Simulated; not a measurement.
# Ga9Ru3Tm3, PBE: a self-consistent calculation at fixed positions

Program: an electronic-structure code (development build), plane waves with its own PAW datasets. The cell is strained, with displaced atoms. It was generated, and needn't be a real material.

## Input

Lengths are in Å, energies in eV and positions fractional. Keys for the starting density, mixing and convergence are left out.

```yaml
crystal:
  lattice:
    - [6.411056, 0.013955, 0.017007]
    - [0.013955, 6.375289, -0.004731]
    - [0.017007, -0.004731, 6.36093]
  atoms:
    - { symbol: Ga, position: [0.47269, 0.516502, 0.517737] }
    - { symbol: Ga, position: [0.203651, 0.213996, 0.233698] }
    - { symbol: Ga, position: [0.827442, 0.206397, 0.214883] }
    - { symbol: Ga, position: [0.788304, 0.790382, 0.215025] }
    - { symbol: Ga, position: [0.20881, 0.760488, 0.222666] }
    - { symbol: Ga, position: [0.218944, 0.816216, 0.816743] }
    - { symbol: Ga, position: [0.821455, 0.78225, 0.748547] }
    - { symbol: Ga, position: [0.755623, 0.196071, 0.786658] }
    - { symbol: Ga, position: [0.175136, 0.217437, 0.825477] }
    - { symbol: Ru, position: [0.49657, 0.99496, 0.997607] }
    - { symbol: Ru, position: [0.010613, 0.505043, 0.010358] }
    - { symbol: Ru, position: [0.985281, 0.011826, 0.507385] }
    - { symbol: Tm, position: [0.003889, 0.536771, 0.493639] }
    - { symbol: Tm, position: [0.493133, 0.988676, 0.446216] }
    - { symbol: Tm, position: [0.50847, 0.546776, 0.990095] }
kpoints:
  mp_grid: { grid: [3, 3, 3], shift: [0.5, 0.0, 0.0] }
magnetization:
  spin_polarized: false
scf:
  occupations: { method: fermi_dirac }
  lower_state_search: "off"
hamiltonian:
  pseudopotentials: { kind: paw }
  xc: pbe
basis:
  ecutwfc: 420
```

## Result

- Free energy: -90422.3234 eV per cell, -6028.1549 eV per atom (its zero depends on the PAW datasets)
- Energy extrapolated to zero smearing: -90421.7440 eV per cell
- Valence electrons: 234
- k-points at the start of the run: 14
- Spin: not polarised

Electrons near each atom are the smooth valence density's integral over a sphere (radii in Å: Ga 1.40, Ru 1.40, Tm 1.40). The spheres may overlap, only waves up to 11 Å⁻¹ are summed, and the values aren't ionic charges.

| Atom | Electrons |
|---|---|
| Ga 1 | 11.84 |
| Ga 2 | 12.30 |
| Ga 3 | 12.31 |
| Ga 4 | 12.32 |
| Ga 5 | 12.42 |
| Ga 6 | 12.43 |
| Ga 7 | 12.41 |
| Ga 8 | 12.20 |
| Ga 9 | 12.27 |
| Ru 10 | 15.24 |
| Ru 11 | 15.33 |
| Ru 12 | 15.37 |
| Tm 13 | 21.12 |
| Tm 14 | 21.04 |
| Tm 15 | 21.01 |

Long-wave Fourier components of the smooth valence density, as its integral over the cell times exp(-iG·r), in electrons:

| h k l | d, Å | Re | Im |
|---|---|---|---|
| 1 0 0 | 6.411 | 9.73 | -2.75 |
| 0 1 0 | 6.375 | 6.12 | 13.4 |
| 0 0 1 | 6.361 | 4.01 | -7.02 |
| 1 1 0 | 4.530 | -15.2 | -2.04 |
| 1 0 1 | 4.527 | -19.9 | -2.23 |
| 1 -1 0 | 4.511 | -16.1 | 9.62 |
| 0 1 -1 | 4.506 | -14.5 | 1.32 |
| 1 0 -1 | 4.503 | -13.2 | -3.85 |
| 0 1 1 | 4.500 | -14.2 | -5.24 |
| 1 1 1 | 3.695 | 7.39 | -0.57 |
| 1 -1 1 | 3.688 | 11.4 | 12.3 |
| 1 1 -1 | 3.686 | 11.4 | -22.8 |
| 1 -1 -1 | 3.671 | 0.29 | -4.18 |
| 2 0 0 | 3.205 | 29.0 | 2.17 |

This state isn't known to be the ground state.
